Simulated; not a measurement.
# O7In2Sb2, a composed functional: a self-consistent calculation at fixed positions

Program: an electronic-structure code (development build), plane waves with its own PAW datasets. The cell is a known structure type with other elements put in, at an estimated volume. It was generated, and needn't be a real material.

## Input

Lengths are in Å, energies in eV and positions fractional. Keys for the starting density, mixing and convergence are left out.

```yaml
crystal:
  lattice:
    - [-3.495329, 0.0, 4.625079]
    - [1.082915, -5.094694, 0.0]
    - [3.495329, 0.0, 4.625079]
  atoms:
    - { symbol: O, position: [0.0, 0.0, 0.0] }
    - { symbol: O, position: [0.59, 0.782, 0.41] }
    - { symbol: O, position: [0.41, 0.218, 0.59] }
    - { symbol: O, position: [0.922, 0.289, 0.402] }
    - { symbol: O, position: [0.402, 0.711, 0.922] }
    - { symbol: O, position: [0.078, 0.711, 0.598] }
    - { symbol: O, position: [0.598, 0.289, 0.078] }
    - { symbol: In, position: [0.307, 0.5, 0.307] }
    - { symbol: In, position: [0.693, 0.5, 0.693] }
    - { symbol: Sb, position: [0.768, 0.092, 0.232] }
    - { symbol: Sb, position: [0.232, 0.908, 0.768] }
kpoints:
  mp_grid: { grid: [4, 4, 4], shift: [0.5, 0.0, 0.5] }
magnetization:
  spin_polarized: false
scf:
  occupations: { method: fermi_dirac }
  lower_state_search: "off"
hamiltonian:
  pseudopotentials: { kind: paw }
  xc: { exchange: r2scan, correlation: pbesol }
basis:
  ecutwfc: 500
```

## Result

- Free energy: -28243.3880 eV per cell, -2567.5807 eV per atom (its zero depends on the PAW datasets)
- Energy extrapolated to zero smearing: -28243.3569 eV per cell
- Valence electrons: 98
- k-points at the start of the run: 22
- Spin: not polarised

Electrons near each atom are the smooth valence density's integral over a sphere (radii in Å: O 0.95, In 1.40, Sb 1.40). The spheres may overlap, only waves up to 11 Å⁻¹ are summed, and the values aren't ionic charges.

| Atom | Electrons |
|---|---|
| O 1 | 6.05 |
| O 2 | 5.84 |
| O 3 | 5.84 |
| O 4 | 5.81 |
| O 5 | 5.81 |
| O 6 | 5.81 |
| O 7 | 5.81 |
| In 8 | 11.30 |
| In 9 | 11.30 |
| Sb 10 | 14.63 |
| Sb 11 | 14.63 |

Long-wave Fourier components of the smooth valence density, as its integral over the cell times exp(-iG·r), in electrons:

| h k l | d, Å | Re | Im |
|---|---|---|---|
| 0 0 1 | 5.499 | -7.83 | 0.00 |
| 1 0 0 | 5.499 | -7.83 | 0.00 |
| 0 1 0 | 5.095 | 1.52 | 0.00 |
| 1 0 1 | 4.625 | 14.2 | 0.00 |
| 0 1 1 | 4.094 | -4.94 | 0.00 |
| 1 -1 0 | 4.094 | -4.94 | 0.00 |
| 0 1 -1 | 3.460 | 26.0 | 0.00 |
| 1 1 0 | 3.460 | 26.0 | 0.00 |
| 1 1 1 | 3.424 | 37.4 | 0.00 |
| 1 -1 1 | 3.424 | 37.4 | 0.00 |
| 1 0 -1 | 3.419 | -12.5 | 0.00 |
| 1 -1 -1 | 3.159 | -33.2 | 0.00 |
| 1 0 2 | 2.811 | 10.3 | 0.00 |
| 2 0 1 | 2.811 | 10.3 | 0.00 |

This state isn't known to be the ground state.
